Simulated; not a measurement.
# Ag2I2, r2SCAN: a self-consistent calculation at fixed positions

Program: an electronic-structure code (development build), plane waves with its own PAW datasets. The cell is strained, with displaced atoms. It was generated, and needn't be a real material.

## Input

Lengths are in Å, energies in eV and positions fractional. Keys for the starting density, mixing and convergence are left out.

```yaml
crystal:
  lattice:
    - [4.637816, 0.114283, -0.063407]
    - [-2.219936, 4.024589, 0.090685]
    - [-0.10397, 0.111676, 7.453775]
  atoms:
    - { symbol: Ag, position: [0.362132, 0.707824, 0.00176] }
    - { symbol: Ag, position: [0.6817, 0.355824, 0.525374] }
    - { symbol: I, position: [0.349587, 0.708929, 0.351893] }
    - { symbol: I, position: [0.685425, 0.330933, 0.888134] }
kpoints:
  mp_grid: { grid: [5, 5, 3], shift: [0.0, 0.0, 0.5] }
magnetization:
  spin_polarized: false
scf:
  occupations: { method: fermi_dirac }
  lower_state_search: "off"
hamiltonian:
  pseudopotentials: { kind: paw }
  xc: r2scan
basis:
  ecutwfc: 500
```

## Result

- Free energy: -30264.8983 eV per cell, -7566.2246 eV per atom (its zero depends on the PAW datasets)
- Energy extrapolated to zero smearing: -30264.8983 eV per cell
- Valence electrons: 72
- k-points at the start of the run: 38
- Spin: not polarised

Electrons near each atom are the smooth valence density's integral over a sphere (radii in Å: Ag 1.40, I 1.40). The spheres may overlap, only waves up to 11 Å⁻¹ are summed, and the values aren't ionic charges.

| Atom | Electrons |
|---|---|
| Ag 1 | 18.07 |
| Ag 2 | 17.93 |
| I 3 | 15.13 |
| I 4 | 15.16 |

Long-wave Fourier components of the smooth valence density, as the integral over the cell of the density times exp(-iG·r), in electrons:

| h k l | d, Å | Re | Im |
|---|---|---|---|
| 0 0 1 | 7.449 | 2.75 | 0.18 |
| 1 0 0 | 4.116 | -28.4 | 3.58 |
| 0 1 0 | 4.077 | -22.5 | 3.85 |
| 1 -1 0 | 3.945 | -30.5 | -1.17 |
| 0 0 2 | 3.725 | 26.6 | 18.2 |
| 0 1 1 | 3.623 | 20.0 | 7.59 |
| 1 0 -1 | 3.618 | 13.9 | -11.4 |
| 1 0 1 | 3.587 | -19.4 | -8.07 |
| 1 -1 -1 | 3.544 | -17.7 | 11.3 |
| 0 1 -1 | 3.531 | -14.9 | 12.8 |
| 1 -1 1 | 3.431 | 12.3 | 11.8 |
| 0 1 2 | 2.792 | -13.5 | -5.80 |
| 1 0 -2 | 2.776 | -13.5 | 12.0 |
| 1 -1 -2 | 2.763 | -8.43 | 5.92 |

This state isn't known to be the ground state.
